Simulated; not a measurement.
# Cs2Br6Cd2, PBEsol: a self-consistent calculation at fixed positions

Program: an electronic-structure code (development build), plane waves with its own PAW datasets. The cell is strained, with displaced atoms. It was generated, and needn't be a real material.

## Input

Lengths are in Å, energies in eV and positions fractional. Keys for the starting density, mixing and convergence are left out.

```yaml
crystal:
  lattice:
    - [7.769446, 0.113373, -0.033327]
    - [-3.786539, 6.856469, -0.041175]
    - [-0.028515, -0.057143, 6.635958]
  atoms:
    - { symbol: Cs, position: [0.673145, 0.329868, 0.244761] }
    - { symbol: Cs, position: [0.377328, 0.70581, 0.748052] }
    - { symbol: Br, position: [0.164702, 0.813586, 0.197761] }
    - { symbol: Br, position: [0.343088, 0.19157, 0.742269] }
    - { symbol: Br, position: [0.150077, 0.281752, 0.241404] }
    - { symbol: Br, position: [0.881619, 0.203078, 0.793656] }
    - { symbol: Br, position: [0.669167, 0.820449, 0.276801] }
    - { symbol: Br, position: [0.857198, 0.709635, 0.773519] }
    - { symbol: Cd, position: [0.978624, 0.018299, 0.998397] }
    - { symbol: Cd, position: [0.021724, 0.011616, 0.503524] }
kpoints:
  mp_grid: { grid: [3, 3, 3], shift: [0.0, 0.5, 0.5] }
magnetization:
  spin_polarized: false
scf:
  occupations: { method: fermi_dirac }
  lower_state_search: "off"
hamiltonian:
  pseudopotentials: { kind: paw }
  xc: pbesol
basis:
  ecutwfc: 420
```

## Result

- Free energy: -43970.1461 eV per cell, -4397.0146 eV per atom (its zero depends on the PAW datasets)
- Energy extrapolated to zero smearing: -43970.1461 eV per cell
- Valence electrons: 100
- k-points at the start of the run: 14
- Spin: not polarised

Electrons near each atom are the smooth valence density's integral over a sphere (radii in Å: Cs 1.40, Br 1.40, Cd 1.40). The spheres may overlap, only waves up to 11 Å⁻¹ are summed, and the values aren't ionic charges.

| Atom | Electrons |
|---|---|
| Cs 1 | 6.67 |
| Cs 2 | 6.67 |
| Br 3 | 6.04 |
| Br 4 | 6.07 |
| Br 5 | 6.19 |
| Br 6 | 6.20 |
| Br 7 | 6.06 |
| Br 8 | 6.10 |
| Cd 9 | 18.91 |
| Cd 10 | 18.62 |

Long-wave Fourier components of the smooth valence density, as its integral over the cell times exp(-iG·r), in electrons:

| h k l | d, Å | Re | Im |
|---|---|---|---|
| 0 1 0 | 6.910 | 37.2 | -3.19 |
| 1 0 0 | 6.855 | 36.3 | 0.20 |
| 1 -1 0 | 6.689 | 36.9 | 3.75 |
| 0 0 1 | 6.635 | 3.59 | 0.67 |
| 0 1 -1 | 4.827 | 1.87 | -1.46 |
| 1 0 -1 | 4.805 | 0.95 | 4.06 |
| 0 1 1 | 4.746 | -1.39 | -0.16 |
| 1 0 1 | 4.731 | 5.04 | 4.04 |
| 1 -1 1 | 4.713 | -4.09 | 5.37 |
| 1 -1 -1 | 4.708 | -0.16 | 2.60 |
| 1 1 0 | 4.013 | 31.2 | -6.34 |
| 1 -2 0 | 3.913 | 31.3 | 7.50 |
| 2 -1 0 | 3.883 | 30.0 | 2.63 |
| 1 1 -1 | 3.463 | 2.42 | 3.51 |

This state isn't known to be the ground state.
